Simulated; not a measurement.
# Cd2Ti2O6, PBE: a self-consistent calculation at fixed positions

Program: an electronic-structure code (development build), plane waves with its own PAW datasets. The cell is strained, with displaced atoms. It was generated, and needn't be a real material.

## Input

Lengths are in Å, energies in eV and positions fractional. Keys for the starting density, mixing and convergence are left out.

```yaml
crystal:
  lattice:
    - [2.369272, -1.676814, -4.290959]
    - [0.037213, 2.885006, -4.294512]
    - [3.422366, 1.705028, 4.260221]
  atoms:
    - { symbol: Cd, position: [0.360348, 0.303369, 0.024814] }
    - { symbol: Cd, position: [0.671186, 0.645284, 0.978639] }
    - { symbol: Ti, position: [0.152726, 0.152006, 0.500133] }
    - { symbol: Ti, position: [0.871003, 0.826773, 0.559428] }
    - { symbol: O, position: [0.578732, 0.964448, 0.785668] }
    - { symbol: O, position: [0.264395, 0.529442, 0.758094] }
    - { symbol: O, position: [0.958518, 0.266954, 0.757183] }
    - { symbol: O, position: [0.441385, 0.033336, 0.228253] }
    - { symbol: O, position: [0.735425, 0.442475, 0.214378] }
    - { symbol: O, position: [0.081561, 0.751906, 0.255608] }
kpoints:
  mp_grid: { grid: [4, 4, 4], shift: [0.5, 0.5, 0.5] }
magnetization:
  spin_polarized: false
scf:
  occupations: { method: fermi_dirac }
  lower_state_search: "off"
hamiltonian:
  pseudopotentials: { kind: paw }
  xc: pbe
basis:
  ecutwfc: 420
```

## Result

- Free energy: -24911.6317 eV per cell, -2491.1632 eV per atom (its zero depends on the PAW datasets)
- Energy extrapolated to zero smearing: -24911.6245 eV per cell
- Valence electrons: 100
- k-points at the start of the run: 32
- Spin: not polarised

Electrons near each atom are the smooth valence density's integral over a sphere (radii in Å: Cd 1.40, Ti 1.40, O 0.95). The spheres may overlap, only waves up to 11 Å⁻¹ are summed, and the values aren't ionic charges.

| Atom | Electrons |
|---|---|
| Cd 1 | 19.90 |
| Cd 2 | 19.67 |
| Ti 3 | 11.45 |
| Ti 4 | 10.92 |
| O 5 | 5.80 |
| O 6 | 5.73 |
| O 7 | 5.80 |
| O 8 | 5.72 |
| O 9 | 5.73 |
| O 10 | 5.65 |

Long-wave Fourier components of the smooth valence density, as its integral over the cell times exp(-iG·r), in electrons:

| h k l | d, Å | Re | Im |
|---|---|---|---|
| 0 0 1 | 4.923 | 18.5 | 2.99 |
| 1 1 -1 | 4.284 | -9.19 | 1.67 |
| 1 0 0 | 4.284 | -7.56 | 0.28 |
| 0 1 0 | 4.260 | -6.15 | -2.62 |
| 1 1 0 | 3.869 | -22.8 | -0.61 |
| 0 1 -1 | 3.812 | -20.9 | -2.84 |
| 1 0 -1 | 3.787 | -24.8 | 0.77 |
| 1 0 1 | 2.866 | -27.3 | 6.50 |
| 0 1 1 | 2.841 | -19.5 | -2.71 |
| 1 1 -2 | 2.832 | -21.3 | -4.05 |
| 2 1 -1 | 2.590 | 24.7 | 2.56 |
| 1 2 -1 | 2.587 | 24.8 | 8.55 |
| 1 -1 0 | 2.562 | 24.3 | -7.04 |
| 1 1 1 | 2.487 | -8.44 | -3.39 |

This state isn't known to be the ground state.
